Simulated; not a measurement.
# Bi4Se3, a composed functional: a self-consistent calculation at fixed positions

Program: an electronic-structure code (development build), plane waves with its own PAW datasets. The cell is a known structure type with other elements put in, then strained and with its atoms displaced. It was generated, and needn't be a real material.

## Input

Lengths are in Å, energies in eV and positions fractional. Keys for the starting density, mixing and convergence are left out.

```yaml
crystal:
  lattice:
    - [2.088961, 3.629028, 0.006236]
    - [-2.088866, 3.628973, -0.000845]
    - [0.022255, -2.409536, 13.150824]
  atoms:
    - { symbol: Bi, position: [0.114356, 0.169796, 0.417964] }
    - { symbol: Bi, position: [0.871923, 0.888959, 0.565005] }
    - { symbol: Bi, position: [0.191001, 0.352717, 0.870089] }
    - { symbol: Bi, position: [0.689766, 0.685087, 0.140996] }
    - { symbol: Se, position: [0.049589, 0.977063, 0.987769] }
    - { symbol: Se, position: [0.375684, 0.417805, 0.263885] }
    - { symbol: Se, position: [0.555058, 0.561812, 0.716432] }
kpoints:
  mp_grid: { grid: [5, 5, 2], shift: [0.0, 0.5, 0.5] }
magnetization:
  spin_polarized: false
scf:
  occupations: { method: fermi_dirac }
  lower_state_search: "off"
hamiltonian:
  pseudopotentials: { kind: paw }
  xc: { exchange: rpw86, correlation: lyp }
basis:
  ecutwfc: 420
```

## Result

- Free energy: -66372.6466 eV per cell, -9481.8067 eV per atom (its zero depends on the PAW datasets)
- Energy extrapolated to zero smearing: -66372.6184 eV per cell
- Valence electrons: 108
- k-points at the start of the run: 25
- Spin: not polarised

Electrons near each atom are the smooth valence density's integral over a sphere (radii in Å: Bi 1.40, Se 1.40). The spheres may overlap, only waves up to 11 Å⁻¹ are summed, and the values aren't ionic charges.

| Atom | Electrons |
|---|---|
| Bi 1 | 12.88 |
| Bi 2 | 12.82 |
| Bi 3 | 12.77 |
| Bi 4 | 12.73 |
| Se 5 | 15.14 |
| Se 6 | 14.98 |
| Se 7 | 14.94 |

Long-wave Fourier components of the smooth valence density, as its integral over the cell times exp(-iG·r), in electrons:

| h k l | d, Å | Re | Im |
|---|---|---|---|
| 0 0 1 | 13.153 | 4.11 | -1.10 |
| 0 0 2 | 6.576 | -1.26 | 0.68 |
| 0 0 3 | 4.384 | 2.38 | 6.17 |
| 1 1 -1 | 3.613 | -3.89 | -10.6 |
| 1 0 0 | 3.607 | 4.97 | -7.54 |
| 0 1 0 | 3.605 | -7.26 | -0.73 |
| 1 1 0 | 3.570 | 7.27 | -2.35 |
| 0 1 -1 | 3.563 | 3.51 | 3.37 |
| 1 0 -1 | 3.559 | 7.56 | -7.51 |
| 1 1 -2 | 3.404 | 1.07 | 2.46 |
| 1 0 1 | 3.403 | -2.15 | -2.59 |
| 0 1 1 | 3.397 | -6.01 | 2.96 |
| 1 1 1 | 3.299 | 5.61 | 1.89 |
| 0 1 -2 | 3.294 | 10.9 | 0.68 |

This state isn't known to be the ground state.
